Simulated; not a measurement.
# Au4Cd4Br4S4, a composed functional: a self-consistent calculation at fixed positions

Program: an electronic-structure code (development build), plane waves with its own PAW datasets. The cell is a known structure type with other elements put in, at an estimated volume. It was generated, and needn't be a real material.

## Input

Lengths are in Å, energies in eV and positions fractional. Keys for the starting density, mixing and convergence are left out.

```yaml
crystal:
  lattice:
    - [8.819162, 0.0, 0.0]
    - [4.409581, -8.994702, 0.0]
    - [0.0, 0.0, -4.515518]
  atoms:
    - { symbol: Au, position: [0.7382, 0.0, 0.5] }
    - { symbol: Au, position: [0.2618, 0.0, 0.5] }
    - { symbol: Au, position: [0.8529, 0.2942, 0.5] }
    - { symbol: Au, position: [0.1471, 0.7058, 0.5] }
    - { symbol: Cd, position: [0.5736, 0.2794, 0.0] }
    - { symbol: Cd, position: [0.4264, 0.7206, 0.0] }
    - { symbol: Cd, position: [0.853, 0.7206, 0.0] }
    - { symbol: Cd, position: [0.147, 0.2794, 0.0] }
    - { symbol: Br, position: [0.7525, 0.495, 0.0] }
    - { symbol: Br, position: [0.2475, 0.505, 0.0] }
    - { symbol: Br, position: [0.5, 0.0, 0.0] }
    - { symbol: Br, position: [0.0, 0.0, 0.0] }
    - { symbol: S, position: [0.6078, 0.2586, 0.5] }
    - { symbol: S, position: [0.3922, 0.7414, 0.5] }
    - { symbol: S, position: [0.8664, 0.7414, 0.5] }
    - { symbol: S, position: [0.1336, 0.2586, 0.5] }
kpoints:
  mp_grid: { grid: [3, 2, 4], shift: [0.5, 0.0, 0.5] }
magnetization:
  spin_polarized: false
scf:
  occupations: { method: gaussian, width: 0.0265 }
  lower_state_search: "off"
hamiltonian:
  pseudopotentials: { kind: paw }
  xc:
    exchange: { pbe: { weight: 1.0, kappa: 1.175, mu: 0.1697 } }
    correlation: pbesol
basis:
  ecutwfc: 420
```

## Result

- Free energy: -99911.9971 eV per cell, -6244.4998 eV per atom (its zero depends on the PAW datasets)
- Energy extrapolated to zero smearing: -99911.9971 eV per cell
- Valence electrons: 208
- k-points at the start of the run: 8
- Spin: not polarised

Electrons near each atom are the smooth valence density's integral over a sphere (radii in Å: Au 1.40, Cd 1.40, Br 1.40, S 1.32). The spheres may overlap, only waves up to 11 Å⁻¹ are summed, and the values aren't ionic charges.

| Atom | Electrons |
|---|---|
| Au 1 | 17.95 |
| Au 2 | 17.95 |
| Au 3 | 17.95 |
| Au 4 | 17.95 |
| Cd 5 | 18.88 |
| Cd 6 | 18.88 |
| Cd 7 | 18.88 |
| Cd 8 | 18.88 |
| Br 9 | 6.13 |
| Br 10 | 6.13 |
| Br 11 | 6.08 |
| Br 12 | 6.03 |
| S 13 | 5.76 |
| S 14 | 5.76 |
| S 15 | 5.76 |
| S 16 | 5.76 |

Long-wave Fourier components of the smooth valence density, as its integral over the cell times exp(-iG·r), in electrons:

| h k l | d, Å | Re | Im |
|---|---|---|---|
| 0 1 0 | 8.995 | 11.1 | 0.00 |
| 1 0 0 | 7.919 | 6.83 | 0.00 |
| 1 1 0 | 7.919 | 6.83 | 0.00 |
| 1 2 0 | 4.959 | -17.4 | 0.00 |
| 1 -1 0 | 4.959 | -17.4 | 0.00 |
| 0 0 1 | 4.516 | 6.95 | 0.00 |
| 0 2 0 | 4.497 | -53.6 | 0.00 |
| 2 1 0 | 4.410 | -55.0 | 0.00 |
| 0 1 1 | 4.035 | -31.4 | 0.00 |
| 0 1 -1 | 4.035 | -31.4 | 0.00 |
| 2 0 0 | 3.959 | -24.8 | 0.00 |
| 2 2 0 | 3.959 | -24.8 | 0.00 |
| 1 0 1 | 3.923 | -23.0 | 0.00 |
| 1 0 -1 | 3.923 | -23.0 | 0.00 |

This state isn't known to be the ground state.
